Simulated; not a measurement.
# Fe2N2, PBE: a self-consistent calculation at fixed positions

Program: an electronic-structure code (development build), plane waves with its own PAW datasets. The cell is a known structure type with other elements put in, at an estimated volume. It was generated, and needn't be a real material.

## Input

Lengths are in Å, energies in eV and positions fractional. Keys for the starting density, mixing and convergence are left out.

```yaml
crystal:
  lattice:
    - [0.0, 2.059664, 2.059664]
    - [4.119328, 0.0, 4.119328]
    - [2.059664, 2.059664, 0.0]
  atoms:
    - { symbol: Fe, position: [0.0, 0.0, 0.0], spin: 3.26, spin_axis: [0.0, 0.0, 1.0] }
    - { symbol: "N", position: [0.5, 0.25, 0.5] }
    - { symbol: Fe, position: [0.0, 0.5, 0.0], spin: 3.26, spin_axis: [0.86603, 0.0, -0.5] }
    - { symbol: "N", position: [0.5, 0.75, 0.5] }
kpoints:
  mp_grid: { grid: [7, 4, 7], shift: [0.5, 0.5, 0.5] }
magnetization:
  noncollinear: true
  spin_orbit: false
scf:
  occupations: { method: fermi_dirac, width: 0.0355 }
hamiltonian:
  pseudopotentials: { kind: paw }
  xc: pbe
basis:
  ecutwfc: 420
```

## Result

The moments were held by a constraint that the input above leaves out: spin_locking {"lock_directions": true}.

- Free energy: -9727.7007 eV per cell, -2431.9252 eV per atom (its zero depends on the PAW datasets)
- Energy extrapolated to zero smearing: -9727.6908 eV per cell
- Valence electrons: 42
- k-points at the start of the run: 56
- Spin: spinor wavefunctions
- Total spin moment of the cell: about (2.0, 0.0, 1.1) μB

Electrons near each atom are the smooth valence density's integral over a sphere (radii in Å: Fe 1.40, N 1.02). The spheres may overlap, only waves up to 11 Å⁻¹ are summed, and the values aren't ionic charges. The spin moments are the program's own, under a smooth weight round each atom that overlaps its neighbours', so an atom can show some of a neighbour's spin and they needn't add up to the total.

| Atom | Electrons | Spin moment (x, y, z), μB |
|---|---|---|
| Fe 1 | 16.26 | 0.02, 0.00, 2.00 |
| N 2 | 4.93 | 0.20, 0.00, 0.12 |
| Fe 3 | 16.26 | 1.74, 0.00, -0.98 |
| N 4 | 4.93 | 0.20, 0.00, 0.12 |

Long-wave Fourier components of the smooth valence density, as its integral over the cell times exp(-iG·r), in electrons:

| h k l | d, Å | Re | Im |
|---|---|---|---|
| 0 0 1 | 2.378 | 14.2 | 0.00 |
| 0 2 0 | 2.378 | 14.1 | 0.00 |
| 1 0 0 | 2.378 | 14.2 | 0.00 |
| 1 2 1 | 2.378 | 14.2 | 0.00 |
| 0 2 1 | 2.060 | 21.5 | 0.00 |
| 1 0 1 | 2.060 | 21.5 | 0.00 |
| 1 2 0 | 2.060 | 21.5 | 0.00 |
| 0 2 -1 | 1.456 | 13.2 | 0.00 |
| 1 0 -1 | 1.456 | 13.3 | 0.00 |
| 1 2 2 | 1.456 | 13.3 | 0.00 |
| 1 4 1 | 1.456 | 13.2 | 0.00 |
| 1 -2 0 | 1.456 | 13.2 | 0.00 |
| 2 2 1 | 1.456 | 13.3 | 0.00 |
| 1 2 -1 | 1.242 | 7.52 | 0.00 |
